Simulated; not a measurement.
# Ga6Y, r2SCAN: a self-consistent calculation at fixed positions

Program: an electronic-structure code (development build), plane waves with its own PAW datasets. The cell is a known structure type with other elements put in, then strained and with its atoms displaced. It was generated, and needn't be a real material.

## Input

Lengths are in Å, energies in eV and positions fractional. Keys for the starting density, mixing and convergence are left out.

```yaml
crystal:
  lattice:
    - [4.169137, 0.069024, -0.093466]
    - [0.069024, 4.361439, -0.172359]
    - [-0.148447, -0.273747, 6.583916]
  atoms:
    - { symbol: Ga, position: [0.987108, 0.546145, 0.330701] }
    - { symbol: Ga, position: [0.464534, 0.003679, 0.273103] }
    - { symbol: Ga, position: [0.019126, 0.486219, 0.706796] }
    - { symbol: Ga, position: [0.506773, 0.956754, 0.685512] }
    - { symbol: "Y", position: [0.929344, 0.998198, 0.007582] }
    - { symbol: Ga, position: [0.985823, 0.987866, 0.483892] }
    - { symbol: Ga, position: [0.544664, 0.517284, 0.977078] }
kpoints:
  mp_grid: { grid: [4, 4, 3], shift: [0.5, 0.0, 0.0] }
magnetization:
  spin_polarized: false
scf:
  occupations: { method: fermi_dirac }
  lower_state_search: "off"
hamiltonian:
  pseudopotentials: { kind: paw }
  xc: r2scan
basis:
  ecutwfc: 500
```

## Result

- Free energy: -26600.5277 eV per cell, -3800.0754 eV per atom (its zero depends on the PAW datasets)
- Energy extrapolated to zero smearing: -26600.4833 eV per cell
- Valence electrons: 89
- k-points at the start of the run: 24
- Spin: not polarised

Electrons near each atom are the smooth valence density's integral over a sphere (radii in Å: Ga 1.40, Y 1.40). The spheres may overlap, only waves up to 11 Å⁻¹ are summed, and the values aren't ionic charges.

| Atom | Electrons |
|---|---|
| Ga 1 | 12.40 |
| Ga 2 | 12.31 |
| Ga 3 | 12.22 |
| Ga 4 | 12.23 |
| Y 5 | 9.19 |
| Ga 6 | 12.75 |
| Ga 7 | 12.15 |

Long-wave Fourier components of the smooth valence density, as its integral over the cell times exp(-iG·r), in electrons:

| h k l | d, Å | Re | Im |
|---|---|---|---|
| 0 0 1 | 6.563 | -6.21 | 0.28 |
| 0 1 0 | 4.349 | 7.57 | 6.82 |
| 1 0 0 | 4.165 | 7.01 | 4.71 |
| 0 1 -1 | 3.767 | -11.9 | 3.29 |
| 1 0 -1 | 3.587 | -14.9 | 6.06 |
| 0 1 1 | 3.499 | -10.7 | -6.69 |
| 1 0 1 | 3.450 | -16.5 | 3.24 |
| 0 0 2 | 3.282 | -4.63 | 3.04 |
| 1 1 0 | 3.054 | -13.8 | -1.23 |
| 1 -1 0 | 2.964 | -12.1 | -0.13 |
| 1 1 -1 | 2.866 | 12.9 | -2.30 |
| 0 1 -2 | 2.726 | 3.72 | 6.82 |
| 1 -1 1 | 2.726 | 5.93 | 0.46 |
| 1 1 1 | 2.680 | 16.3 | -2.75 |

This state isn't known to be the ground state.
